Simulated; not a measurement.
# Li6Nd2Tl4, PBE: a self-consistent calculation at fixed positions

Program: an electronic-structure code (development build), plane waves with its own PAW datasets. The cell is a known structure type with other elements put in, at an estimated volume. It was generated, and needn't be a real material.

## Input

Lengths are in Å, energies in eV and positions fractional. Keys for the starting density, mixing and convergence are left out.

```yaml
crystal:
  lattice:
    - [2.29584435, 3.97652145, 0.0]
    - [6.88753506, -3.97652145, 0.0]
    - [0.0, 0.0, 7.28498749]
  atoms:
    - { symbol: Li, position: [0.0, 0.3333, 0.643], spin: 0.0 }
    - { symbol: Li, position: [0.5, 0.8333, 0.643], spin: 0.0 }
    - { symbol: Li, position: [0.0, 0.6667, 0.357], spin: 0.0 }
    - { symbol: Li, position: [0.5, 0.1667, 0.357], spin: 0.0 }
    - { symbol: Li, position: [0.0, 0.0, 0.5], spin: 0.0 }
    - { symbol: Li, position: [0.5, 0.5, 0.5], spin: 0.0 }
    - { symbol: Nd, position: [0.0, 0.0, 0.0], spin: 3.0 }
    - { symbol: Nd, position: [0.5, 0.5, 0.0], spin: -3.0 }
    - { symbol: Tl, position: [0.0, 0.3333, 0.24612], spin: 0.0 }
    - { symbol: Tl, position: [0.5, 0.8333, 0.24612], spin: 0.0 }
    - { symbol: Tl, position: [0.0, 0.6667, 0.75388], spin: 0.0 }
    - { symbol: Tl, position: [0.5, 0.1667, 0.75388], spin: 0.0 }
kpoints:
  mp_grid: { grid: [4, 3, 3], shift: [0.0, 0.0, 0.0] }
magnetization:
  spin_polarized: true
scf:
  occupations: { method: gaussian, width: 0.0442 }
hamiltonian:
  pseudopotentials: { kind: paw }
  xc: pbe
basis:
  ecutwfc: 420
```

## Result

- Free energy: -61669.1273 eV per cell, -5139.0939 eV per atom (its zero depends on the PAW datasets)
- Energy extrapolated to zero smearing: -61669.1207 eV per cell
- Valence electrons: 98
- k-points at the start of the run: 15
- Spin: collinear
- Total spin moment of the cell: about 0.0 μB

Electrons near each atom are the smooth valence density's integral over a sphere (radii in Å: Li 1.40, Nd 1.40, Tl 1.40). The spheres may overlap, only waves up to 11 Å⁻¹ are summed, and the values aren't ionic charges. The spin moments are the program's own, from other spheres that don't overlap.

| Atom | Electrons | Spin moment, μB |
|---|---|---|
| Li 1 | 2.75 | 0.01 |
| Li 2 | 2.75 | -0.01 |
| Li 3 | 2.75 | 0.01 |
| Li 4 | 2.75 | -0.01 |
| Li 5 | 2.60 | 0.01 |
| Li 6 | 2.60 | -0.01 |
| Nd 7 | 11.54 | 3.41 |
| Nd 8 | 11.54 | -3.42 |
| Tl 9 | 11.41 | -0.01 |
| Tl 10 | 11.41 | 0.01 |
| Tl 11 | 11.41 | -0.01 |
| Tl 12 | 11.41 | 0.01 |

Long-wave Fourier components of the smooth valence density, as its integral over the cell times exp(-iG·r), in electrons:

| h k l | d, Å | Re | Im |
|---|---|---|---|
| 0 0 1 | 7.285 | 13.1 | 0.00 |
| 1 1 0 | 3.977 | -0.30 | 0.00 |
| 1 -1 0 | 3.977 | -0.30 | 0.00 |
| 0 2 0 | 3.977 | -0.35 | 0.00 |
| 0 0 2 | 3.643 | -14.7 | 0.00 |
| 1 1 1 | 3.490 | -8.66 | 0.00 |
| 1 1 -1 | 3.490 | 35.7 | 0.00 |
| 1 -1 1 | 3.490 | 35.7 | 0.00 |
| 1 -1 -1 | 3.490 | -8.66 | 0.00 |
| 0 2 1 | 3.490 | 35.8 | 0.00 |
| 0 2 -1 | 3.490 | -8.67 | 0.00 |
| 1 1 2 | 2.686 | 20.7 | 0.00 |
| 1 1 -2 | 2.686 | 34.4 | 0.00 |
| 1 -1 2 | 2.686 | 34.4 | 0.00 |

This state isn't known to be the ground state. An open f shell has many self-consistent states, and a run often ends in a higher one.
